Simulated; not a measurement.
# W2Al2B2, PBE: a self-consistent calculation at fixed positions

Program: an electronic-structure code (development build), plane waves with its own PAW datasets. The cell matches entry 4343329 of the Crystallography Open Database, at 1.000 times its volume per atom.

## Input

Lengths are in Å, energies in eV and positions fractional. Keys for the starting density, mixing and convergence are left out.

```yaml
crystal:
  lattice:
    - [3.201684, 0.0, 0.0]
    - [1.600842, -6.953133, 0.0]
    - [0.0, 0.0, -3.102082]
  atoms:
    - { symbol: W, position: [0.91002, 0.17996, 0.75] }
    - { symbol: W, position: [0.08998, 0.82004, 0.25] }
    - { symbol: Al, position: [0.30058, 0.39884, 0.25] }
    - { symbol: Al, position: [0.69942, 0.60116, 0.75] }
    - { symbol: B, position: [0.4645, 0.071, 0.25] }
    - { symbol: B, position: [0.5355, 0.929, 0.75] }
kpoints:
  mp_grid: { grid: [6, 3, 6], shift: [0.5, 0.0, 0.0] }
magnetization:
  spin_polarized: false
scf:
  occupations: { method: fermi_dirac }
  lower_state_search: "off"
hamiltonian:
  pseudopotentials: { kind: paw }
  xc: pbe
basis:
  ecutwfc: 420
```

## Result

- Free energy: -22158.2885 eV per cell, -3693.0481 eV per atom (its zero depends on the PAW datasets)
- Energy extrapolated to zero smearing: -22158.2717 eV per cell
- Valence electrons: 40
- k-points at the start of the run: 36
- Spin: not polarised

Electrons near each atom are the smooth valence density's integral over a sphere (radii in Å: W 1.40, Al 1.40, B 1.15). The spheres may overlap, only waves up to 11 Å⁻¹ are summed, and the values aren't ionic charges.

| Atom | Electrons |
|---|---|
| W 1 | 12.79 |
| W 2 | 12.79 |
| Al 3 | 2.64 |
| Al 4 | 2.64 |
| B 5 | 3.35 |
| B 6 | 3.35 |

Long-wave Fourier components of the smooth valence density, as its integral over the cell times exp(-iG·r), in electrons:

| h k l | d, Å | Re | Im |
|---|---|---|---|
| 0 1 0 | 6.953 | 11.5 | 0.00 |
| 0 2 0 | 3.477 | -8.31 | 0.00 |
| 1 0 0 | 3.120 | 9.75 | 0.00 |
| 1 1 0 | 3.120 | 9.75 | 0.00 |
| 0 1 1 | 2.833 | 10.8 | 0.00 |
| 0 1 -1 | 2.833 | -10.8 | 0.00 |
| 1 2 0 | 2.634 | -2.91 | 0.00 |
| 1 -1 0 | 2.634 | -2.91 | 0.00 |
| 0 3 0 | 2.318 | -9.36 | 0.00 |
| 0 2 1 | 2.315 | 6.57 | 0.00 |
| 0 2 -1 | 2.315 | -6.57 | 0.00 |
| 1 0 1 | 2.200 | -5.26 | 0.00 |
| 1 0 -1 | 2.200 | 5.26 | 0.00 |
| 1 1 1 | 2.200 | 5.27 | 0.00 |

This state isn't known to be the ground state.
